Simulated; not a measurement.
# DyC2Ni, PBE: a self-consistent calculation at fixed positions

Program: an electronic-structure code (development build), plane waves with its own PAW datasets. The cell matches entry 1540777 of the Crystallography Open Database, at 1.022 times its volume per atom.

## Input

Lengths are in Å, energies in eV and positions fractional. Keys for the starting density, mixing and convergence are left out.

```yaml
crystal:
  lattice:
    - [-3.57820653, 0.0, 0.0]
    - [0.0, -2.26156353, 3.03120029]
    - [0.0, 2.26156353, 3.03120029]
  atoms:
    - { symbol: Dy, position: [0.0, 0.0, 0.0] }
    - { symbol: C, position: [0.5, 0.145, 0.453] }
    - { symbol: C, position: [0.5, 0.453, 0.145] }
    - { symbol: Ni, position: [0.5, 0.622, 0.622] }
kpoints:
  mp_grid: { grid: [5, 5, 5], shift: [0.0, 0.0, 0.0] }
magnetization:
  spin_polarized: true
scf:
  occupations: { method: fermi_dirac, width: 0.144 }
hamiltonian:
  pseudopotentials: { kind: paw }
  xc: pbe
basis:
  ecutwfc: 420
```

## Result

- Free energy: -16948.2527 eV per cell, -4237.0632 eV per atom (its zero depends on the PAW datasets)
- Energy extrapolated to zero smearing: -16948.1014 eV per cell
- Valence electrons: 46
- k-points at the start of the run: 63 (the crystal's symmetry wasn't imposed)
- Spin: collinear
- Total spin moment of the cell: about 4.7 μB

Electrons near each atom are the smooth valence density's integral over a sphere (radii in Å: Dy 1.40, C 1.06, Ni 1.38). The spheres may overlap, only waves up to 11 Å⁻¹ are summed, and the values aren't ionic charges. The spin moments are the program's own, from other spheres that don't overlap.

| Atom | Electrons | Spin moment, μB |
|---|---|---|
| Dy 1 | 17.88 | 4.68 |
| C 2 | 4.19 | -0.01 |
| C 3 | 4.19 | -0.01 |
| Ni 4 | 18.43 | 0.02 |

Long-wave Fourier components of the smooth valence density, as its integral over the cell times exp(-iG·r), in electrons:

| h k l | d, Å | Re | Im |
|---|---|---|---|
| 0 0 1 | 3.625 | 2.65 | 7.28 |
| 0 1 0 | 3.625 | 2.65 | 7.28 |
| 1 0 0 | 3.578 | -6.03 | 0.00 |
| 0 1 1 | 3.031 | 9.26 | -11.0 |
| 1 0 1 | 2.547 | 20.6 | -6.57 |
| 1 0 -1 | 2.547 | 20.6 | 6.57 |
| 1 1 0 | 2.547 | 20.6 | -6.57 |
| 1 -1 0 | 2.547 | 20.6 | 6.57 |
| 1 1 1 | 2.313 | 12.3 | 9.77 |
| 1 -1 -1 | 2.313 | 12.3 | -9.77 |
| 0 1 -1 | 2.262 | 20.2 | 0.00 |
| 1 1 -1 | 1.912 | -1.12 | 0.00 |
| 1 -1 1 | 1.912 | -1.12 | 0.00 |
| 0 1 2 | 1.845 | 15.1 | 7.94 |

This state isn't known to be the ground state. An open f shell has many self-consistent states, and a run often ends in a higher one.
